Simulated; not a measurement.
# Se6Zr2, LDA: a self-consistent calculation at fixed positions

Program: an electronic-structure code (development build), plane waves with its own PAW datasets. The cell is a known structure type with other elements put in, at an estimated volume, with no exact symmetry. It was generated, and needn't be a real material.

## Input

Lengths are in Å, energies in eV and positions fractional. Keys for the starting density, mixing and convergence are left out.

```yaml
crystal:
  lattice:
    - [5.57120143, 0.06066562, 0.02352386]
    - [0.04227552, 3.89116531, 0.03887637]
    - [-1.22948456, 0.08278189, 9.66893251]
  atoms:
    - { symbol: Se, position: [0.891521, 0.755095, 0.169538] }
    - { symbol: Se, position: [0.116372, 0.248435, 0.830784] }
    - { symbol: Se, position: [0.45135, 0.752253, 0.169673] }
    - { symbol: Se, position: [0.549257, 0.245535, 0.827948] }
    - { symbol: Zr, position: [0.728878, 0.246933, 0.342785] }
    - { symbol: Zr, position: [0.29057, 0.743938, 0.656791] }
    - { symbol: Se, position: [0.767128, 0.742862, 0.554542] }
    - { symbol: Se, position: [0.238506, 0.244686, 0.445729] }
kpoints:
  mp_grid: { grid: [3, 5, 2], shift: [0.0, 0.0, 0.5] }
magnetization:
  spin_polarized: false
scf:
  occupations: { method: fermi_dirac }
  lower_state_search: "off"
hamiltonian:
  pseudopotentials: { kind: paw }
  xc: lda
basis:
  ecutwfc: 420
```

## Result

- Free energy: -40462.3783 eV per cell, -5057.7973 eV per atom (its zero depends on the PAW datasets)
- Energy extrapolated to zero smearing: -40462.3745 eV per cell
- Valence electrons: 120
- k-points at the start of the run: 15
- Spin: not polarised

Electrons near each atom are the smooth valence density's integral over a sphere (radii in Å: Se 1.40, Zr 1.40). The spheres may overlap, only waves up to 11 Å⁻¹ are summed, and the values aren't ionic charges.

| Atom | Electrons |
|---|---|
| Se 1 | 14.95 |
| Se 2 | 14.94 |
| Se 3 | 14.89 |
| Se 4 | 14.94 |
| Zr 5 | 9.80 |
| Zr 6 | 9.81 |
| Se 7 | 15.02 |
| Se 8 | 15.03 |

Long-wave Fourier components of the smooth valence density, as its integral over the cell times exp(-iG·r), in electrons:

| h k l | d, Å | Re | Im |
|---|---|---|---|
| 0 0 1 | 9.673 | -11.6 | 0.10 |
| 1 0 0 | 5.529 | -6.48 | -0.31 |
| 1 0 -1 | 5.074 | -16.5 | 0.85 |
| 0 0 2 | 4.836 | -14.7 | -0.25 |
| 1 0 1 | 4.565 | 10.1 | -1.46 |
| 0 1 0 | 3.890 | 0.76 | -0.01 |
| 1 0 -2 | 3.883 | -3.89 | -0.49 |
| 0 1 1 | 3.634 | 23.0 | -0.61 |
| 0 1 -1 | 3.584 | -21.6 | 0.87 |
| 1 0 2 | 3.438 | 15.2 | 0.33 |
| 0 0 3 | 3.224 | -44.3 | -0.36 |
| 1 1 0 | 3.218 | -18.4 | -0.34 |
| 1 -1 0 | 3.146 | 18.1 | -0.32 |
| 1 1 -1 | 3.105 | 13.0 | 1.48 |

This state isn't known to be the ground state.
